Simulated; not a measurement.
# O3TiSm, a composed functional: a self-consistent calculation at fixed positions

Program: an electronic-structure code (development build), plane waves with its own PAW datasets. The cell is a known structure type with other elements put in, at an estimated volume. It was generated, and needn't be a real material.

## Input

Lengths are in Å, energies in eV and positions fractional. Keys for the starting density, mixing and convergence are left out.

```yaml
crystal:
  lattice:
    - [3.85780187, 0.0, 0.0]
    - [0.0, 3.85780187, 0.0]
    - [0.0, 0.0, 3.85780187]
  atoms:
    - { symbol: O, position: [0.5, 0.5, 0.0], spin: 0.0 }
    - { symbol: O, position: [0.0, 0.5, 0.5], spin: 0.0 }
    - { symbol: O, position: [0.5, 0.0, 0.5], spin: 0.0 }
    - { symbol: Ti, position: [0.5, 0.5, 0.5], spin: 1.0 }
    - { symbol: Sm, position: [0.0, 0.0, 0.0], spin: -5.0 }
kpoints:
  mp_grid: { grid: [5, 5, 5], shift: [0, 0, 0] }
magnetization:
  spin_polarized: true
scf:
  occupations: { method: fermi_dirac, width: 0.0105 }
hamiltonian:
  pseudopotentials: { kind: paw }
  xc: { preset: r2scan0, exx: 0.385 }
basis:
  ecutwfc: 500
```

## Result

- Free energy: -12470.6801 eV per cell, -2494.1360 eV per atom (its zero depends on the PAW datasets)
- Energy extrapolated to zero smearing: -12470.6801 eV per cell
- Valence electrons: 46
- k-points at the start of the run: 10
- Spin: collinear
- Total spin moment of the cell: about -6.0 μB

Electrons near each atom are the smooth valence density's integral over a sphere (radii in Å: O 0.95, Ti 1.40, Sm 1.40). The spheres may overlap, only waves up to 11 Å⁻¹ are summed, and the values aren't ionic charges. The spin moments are the program's own, from other spheres that don't overlap.

| Atom | Electrons | Spin moment, μB |
|---|---|---|
| O 1 | 5.85 | 0.01 |
| O 2 | 5.85 | 0.01 |
| O 3 | 5.85 | 0.01 |
| Ti 4 | 12.15 | -0.02 |
| Sm 5 | 13.84 | -5.86 |

Long-wave Fourier components of the smooth valence density, as the integral over the cell of the density times exp(-iG·r), in electrons:

| h k l | d, Å | Re | Im |
|---|---|---|---|
| 0 0 1 | 3.858 | -2.67 | 0.00 |
| 0 1 0 | 3.858 | -2.67 | 0.00 |
| 1 0 0 | 3.858 | -2.67 | 0.00 |
| 0 1 1 | 2.728 | 10.3 | 0.00 |
| 0 1 -1 | 2.728 | 10.3 | 0.00 |
| 1 0 1 | 2.728 | 10.3 | 0.00 |
| 1 0 -1 | 2.728 | 10.3 | 0.00 |
| 1 1 0 | 2.728 | 10.3 | 0.00 |
| 1 -1 0 | 2.728 | 10.3 | 0.00 |
| 1 1 1 | 2.227 | 11.6 | 0.00 |
| 1 1 -1 | 2.227 | 11.6 | 0.00 |
| 1 -1 1 | 2.227 | 11.6 | 0.00 |
| 1 -1 -1 | 2.227 | 11.6 | 0.00 |
| 0 0 2 | 1.929 | 18.2 | 0.00 |

A later search on this cell and these settings reached a lower state, so the state above isn't the ground state. A hybrid can settle in a wrong state on a partly filled d or f shell, so these values are doubtful.
